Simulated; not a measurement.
# BeK4As2, a composed functional: a self-consistent calculation at fixed positions

Program: an electronic-structure code (development build), plane waves with its own PAW datasets. The cell is strained, with displaced atoms. It was generated, and needn't be a real material.

## Input

Lengths are in Å, energies in eV and positions fractional. Keys for the starting density, mixing and convergence are left out.

```yaml
crystal:
  lattice:
    - [2.78083, 5.033678, -0.022029]
    - [-2.75986, 5.021571, -0.03467]
    - [0.012146, -3.401304, 8.84937]
  atoms:
    - { symbol: Be, position: [0.0005, 0.972045, 0.001998] }
    - { symbol: K, position: [0.406953, 0.367666, 0.14294] }
    - { symbol: K, position: [0.608951, 0.630299, 0.862193] }
    - { symbol: As, position: [0.077378, 0.097505, 0.235763] }
    - { symbol: As, position: [0.924114, 0.94362, 0.766461] }
    - { symbol: K, position: [0.192171, 0.216995, 0.619158] }
    - { symbol: K, position: [0.799817, 0.795542, 0.39008] }
kpoints:
  mp_grid: { grid: [3, 3, 1], shift: [0, 0, 0] }
magnetization:
  spin_polarized: false
scf:
  occupations: { method: fermi_dirac, width: 0.0675 }
hamiltonian:
  pseudopotentials: { kind: paw }
  xc:
    exchange: hjs_pbesol
    correlation: pbesol
    exx: { coeff: 0.296, omega: 0.184 }
basis:
  ecutwfc: 420
```

## Result

The hybrid ran on the mesh above. Its free energy and density were then corrected to a 4×4×2 mesh, by adding the change that a PBEsol run showed between the two meshes.

- Free energy: -15850.7942 eV per cell, -2264.3992 eV per atom (its zero depends on the PAW datasets)
- Valence electrons: 68
- k-points at the start of the run: 5
- Spin: not polarised

Electrons near each atom are the smooth valence density's integral over a sphere (radii in Å: Be 1.31, K 1.40, As 1.40). The spheres may overlap, only waves up to 11 Å⁻¹ are summed, and the values aren't ionic charges.

| Atom | Electrons |
|---|---|
| Be 1 | 1.98 |
| K 2 | 7.84 |
| K 3 | 7.84 |
| As 4 | 14.09 |
| As 5 | 14.08 |
| K 6 | 7.82 |
| K 7 | 7.83 |

Long-wave Fourier components of the smooth valence density, as its integral over the cell times exp(-iG·r), in electrons:

| h k l | d, Å | Re | Im |
|---|---|---|---|
| 0 0 1 | 8.830 | 2.66 | 0.15 |
| 1 1 -1 | 4.949 | 17.9 | -2.34 |
| 1 0 0 | 4.780 | 17.6 | 0.55 |
| 0 1 0 | 4.757 | 17.9 | -2.91 |
| 1 1 0 | 4.683 | 5.79 | -1.67 |
| 1 0 -1 | 4.566 | 2.61 | -0.56 |
| 0 1 -1 | 4.563 | 5.67 | -1.35 |
| 0 0 2 | 4.415 | -24.5 | 0.29 |
| 1 1 -2 | 4.026 | -15.7 | 1.65 |
| 1 0 1 | 3.916 | -15.3 | 0.86 |
| 0 1 1 | 3.892 | -14.7 | 1.03 |
| 1 1 1 | 3.627 | 4.97 | 1.40 |
| 0 1 -2 | 3.592 | 4.71 | 2.71 |
| 1 0 -2 | 3.585 | 3.03 | 0.65 |

This state isn't known to be the ground state.
